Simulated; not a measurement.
# Cs2NaVCl6, r2SCAN: a self-consistent calculation at fixed positions

Program: an electronic-structure code (development build), plane waves with its own PAW datasets. The cell is a slab in vacuum. It was generated, and needn't be a real material.

## Input

Lengths are in Å, energies in eV and positions fractional. Keys for the starting density, mixing and convergence are left out.

```yaml
crystal:
  lattice:
    - [7.292714, 0.0, 0.0]
    - [-3.21948, -6.202706, 0.0]
    - [0.0, 0.0, 16.416933]
  atoms:
    - { symbol: Cs, position: [0.533329, 0.442276, 0.227433] }
    - { symbol: Cs, position: [0.215488, 0.786235, 0.041809] }
    - { symbol: Na, position: [0.197404, 0.779065, 0.323272] }
    - { symbol: V, position: [0.859077, 0.112352, 0.131551] }
    - { symbol: Cl, position: [0.594011, 0.987697, 0.214559] }
    - { symbol: Cl, position: [0.696925, 0.261321, 0.063113] }
    - { symbol: Cl, position: [0.182477, 0.299691, 0.044887] }
    - { symbol: Cl, position: [0.024328, 0.954727, 0.210512] }
    - { symbol: Cl, position: [0.713601, 0.77725, 0.047197] }
    - { symbol: Cl, position: [0.013179, 0.430297, 0.221146] }
kpoints:
  mp_grid: { grid: [3, 3, 1], shift: [0.0, 0.5, 0.0] }
magnetization:
  spin_polarized: false
scf:
  occupations: { method: gaussian, width: 0.0195 }
  lower_state_search: "off"
hamiltonian:
  pseudopotentials: { kind: paw }
  xc: r2scan
basis:
  ecutwfc: 500
```

## Result

- Free energy: -22294.9132 eV per cell, -2229.4913 eV per atom (its zero depends on the PAW datasets)
- Energy extrapolated to zero smearing: -22294.9091 eV per cell
- Valence electrons: 82
- k-points at the start of the run: 5
- Spin: not polarised

Electrons near each atom are the smooth valence density's integral over a sphere (radii in Å: Cs 1.40, Na 1.40, V 1.40, Cl 1.28). The spheres may overlap, only waves up to 11 Å⁻¹ are summed, and the values aren't ionic charges.

| Atom | Electrons |
|---|---|
| Cs 1 | 6.68 |
| Cs 2 | 6.68 |
| Na 3 | 8.12 |
| V 4 | 12.25 |
| Cl 5 | 6.33 |
| Cl 6 | 6.29 |
| Cl 7 | 6.21 |
| Cl 8 | 6.27 |
| Cl 9 | 6.20 |
| Cl 10 | 6.25 |

Long-wave Fourier components of the smooth valence density, as the integral over the cell of the density times exp(-iG·r), in electrons:

| h k l | d, Å | Re | Im |
|---|---|---|---|
| 0 0 1 | 16.417 | 38.6 | -54.7 |
| 0 0 2 | 8.209 | -9.09 | -31.2 |
| 1 0 0 | 6.473 | 11.0 | 4.33 |
| 0 1 0 | 6.203 | 10.4 | -1.75 |
| 1 -1 0 | 6.096 | -7.41 | 9.35 |
| 1 0 1 | 6.022 | 8.40 | 1.15 |
| 1 0 -1 | 6.022 | 1.18 | 17.1 |
| 0 1 1 | 5.802 | 4.63 | -15.4 |
| 0 1 -1 | 5.802 | 7.69 | -0.20 |
| 1 -1 1 | 5.715 | 7.48 | 16.9 |
| 1 -1 -1 | 5.715 | -3.54 | 4.46 |
| 0 0 3 | 5.472 | 0.17 | -4.08 |
| 1 0 2 | 5.083 | 14.3 | -5.57 |
| 1 0 -2 | 5.083 | -18.0 | 5.49 |

This state isn't known to be the ground state.
